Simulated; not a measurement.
# N4Be4Ca2, PBE: a self-consistent calculation at fixed positions

Program: an electronic-structure code (development build), plane waves with its own PAW datasets. The cell matches entry 1535033 of the Crystallography Open Database, at 0.973 times its volume per atom.

## Input

Lengths are in Å, energies in eV and positions fractional. Keys for the starting density, mixing and convergence are left out.

```yaml
crystal:
  lattice:
    - [-2.755804, 2.755804, 3.408992]
    - [2.755804, -2.755804, 3.408992]
    - [2.755804, 2.755804, -3.408992]
  atoms:
    - { symbol: "N", position: [0.3312, 0.8312, 0.1624], spin: 0.1 }
    - { symbol: "N", position: [0.8312, 0.6688, 0.5], spin: 0.1 }
    - { symbol: "N", position: [0.6688, 0.1688, 0.8376], spin: 0.1 }
    - { symbol: "N", position: [0.1688, 0.3312, 0.5], spin: 0.1 }
    - { symbol: Be, position: [0.8794, 0.3794, 0.2588], spin: 0.1 }
    - { symbol: Be, position: [0.3794, 0.1206, 0.5], spin: 0.1 }
    - { symbol: Be, position: [0.1206, 0.6206, 0.7412], spin: 0.1 }
    - { symbol: Be, position: [0.6206, 0.8794, 0.5], spin: 0.1 }
    - { symbol: Ca, position: [0.25, 0.25, 0.0], spin: 0.1 }
    - { symbol: Ca, position: [0.75, 0.75, 0.0], spin: 0.1 }
kpoints:
  mp_grid: { grid: [4, 4, 5], shift: [0.0, 0.0, 0.0] }
magnetization:
  spin_polarized: true
scf:
  occupations: { method: fermi_dirac, width: 0.0656 }
hamiltonian:
  pseudopotentials: { kind: paw }
  xc: pbe
basis:
  ecutwfc: 420
total_charge: 1.0
```

## Result

- Free energy: -5558.6377 eV per cell, -555.8638 eV per atom (its zero depends on the PAW datasets)
- Energy extrapolated to zero smearing: -5558.5965 eV per cell
- Valence electrons: 47
- k-points at the start of the run: 27
- Spin: collinear, with every site's spin moment under 0.01 μB

Electrons near each atom are the smooth valence density's integral over a sphere (radii in Å: N 1.02, Be 1.31, Ca 1.40). The spheres may overlap, only waves up to 11 Å⁻¹ are summed, and the values aren't ionic charges.

| Atom | Electrons |
|---|---|
| N 1 | 5.02 |
| N 2 | 5.02 |
| N 3 | 5.02 |
| N 4 | 5.02 |
| Be 5 | 3.98 |
| Be 6 | 3.98 |
| Be 7 | 3.98 |
| Be 8 | 3.98 |
| Ca 9 | 8.49 |
| Ca 10 | 8.49 |

Long-wave Fourier components of the smooth valence density, as its integral over the cell times exp(-iG·r), in electrons:

| h k l | d, Å | Re | Im |
|---|---|---|---|
| 0 0 1 | 3.897 | 7.72 | 0.00 |
| 1 -1 0 | 3.897 | 7.72 | 0.00 |
| 1 1 -1 | 3.409 | 6.11 | 0.00 |
| 1 -1 1 | 2.756 | 3.77 | 0.00 |
| 1 -1 -1 | 2.756 | 3.77 | 0.00 |
| 0 2 -1 | 2.566 | -13.5 | 0.00 |
| 1 1 0 | 2.566 | -13.5 | 0.00 |
| 1 1 -2 | 2.566 | -13.5 | 0.00 |
| 2 0 -1 | 2.566 | -13.5 | 0.00 |
| 0 1 1 | 2.318 | 7.28 | 0.00 |
| 0 1 -2 | 2.318 | -7.28 | 0.00 |
| 1 0 1 | 2.318 | -7.28 | 0.00 |
| 1 0 -2 | 2.318 | 7.28 | 0.00 |
| 1 -2 0 | 2.318 | -7.28 | 0.00 |

This state isn't known to be the ground state.
